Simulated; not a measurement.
# Os2LuB2, PBE: a self-consistent calculation at fixed positions

Program: an electronic-structure code (development build), plane waves with its own PAW datasets. The cell is a known structure type with other elements put in, at an estimated volume. It was generated, and needn't be a real material.

## Input

Lengths are in Å, energies in eV and positions fractional. Keys for the starting density, mixing and convergence are left out.

```yaml
crystal:
  lattice:
    - [0.0, 3.801273, 0.0]
    - [3.801273, 0.0, 0.0]
    - [1.900637, 1.900637, -4.416718]
  atoms:
    - { symbol: Os, position: [0.75, 0.25, 0.5] }
    - { symbol: Os, position: [0.25, 0.75, 0.5] }
    - { symbol: Lu, position: [0.0, 0.0, 0.0] }
    - { symbol: B, position: [0.375, 0.375, 0.25] }
    - { symbol: B, position: [0.625, 0.625, 0.75] }
kpoints:
  mp_grid: { grid: [5, 5, 4], shift: [0.5, 0.5, 0.0] }
magnetization:
  spin_polarized: false
scf:
  occupations: { method: fermi_dirac }
  lower_state_search: "off"
hamiltonian:
  pseudopotentials: { kind: paw }
  xc: pbe
basis:
  ecutwfc: 420
```

## Result

- Free energy: -37814.8638 eV per cell, -7562.9728 eV per atom (its zero depends on the PAW datasets)
- Energy extrapolated to zero smearing: -37814.8107 eV per cell
- Valence electrons: 63
- k-points at the start of the run: 33
- Spin: not polarised

Electrons near each atom are the smooth valence density's integral over a sphere (radii in Å: Os 1.40, Lu 1.40, B 1.15). The spheres may overlap, only waves up to 11 Å⁻¹ are summed, and the values aren't ionic charges.

| Atom | Electrons |
|---|---|
| Os 1 | 15.39 |
| Os 2 | 15.39 |
| Lu 3 | 23.10 |
| B 4 | 3.09 |
| B 5 | 3.09 |

Long-wave Fourier components of the smooth valence density, as its integral over the cell times exp(-iG·r), in electrons:

| h k l | d, Å | Re | Im |
|---|---|---|---|
| 0 0 1 | 4.417 | -3.83 | 0.00 |
| 0 1 0 | 3.492 | 16.3 | 0.00 |
| 1 0 0 | 3.492 | 16.3 | 0.00 |
| 1 0 1 | 3.492 | 16.3 | 0.00 |
| 0 1 1 | 3.492 | 16.3 | 0.00 |
| 1 1 1 | 2.688 | 2.29 | 0.00 |
| 1 -1 0 | 2.688 | 2.29 | 0.00 |
| 0 1 2 | 2.328 | 15.6 | 0.00 |
| 0 1 -1 | 2.328 | 15.6 | 0.00 |
| 1 0 2 | 2.328 | 15.6 | 0.00 |
| 1 0 -1 | 2.328 | 15.6 | 0.00 |
| 1 1 0 | 2.296 | 27.1 | 0.00 |
| 1 1 2 | 2.296 | 27.1 | 0.00 |
| 1 -1 1 | 2.296 | 27.1 | 0.00 |

This state isn't known to be the ground state.
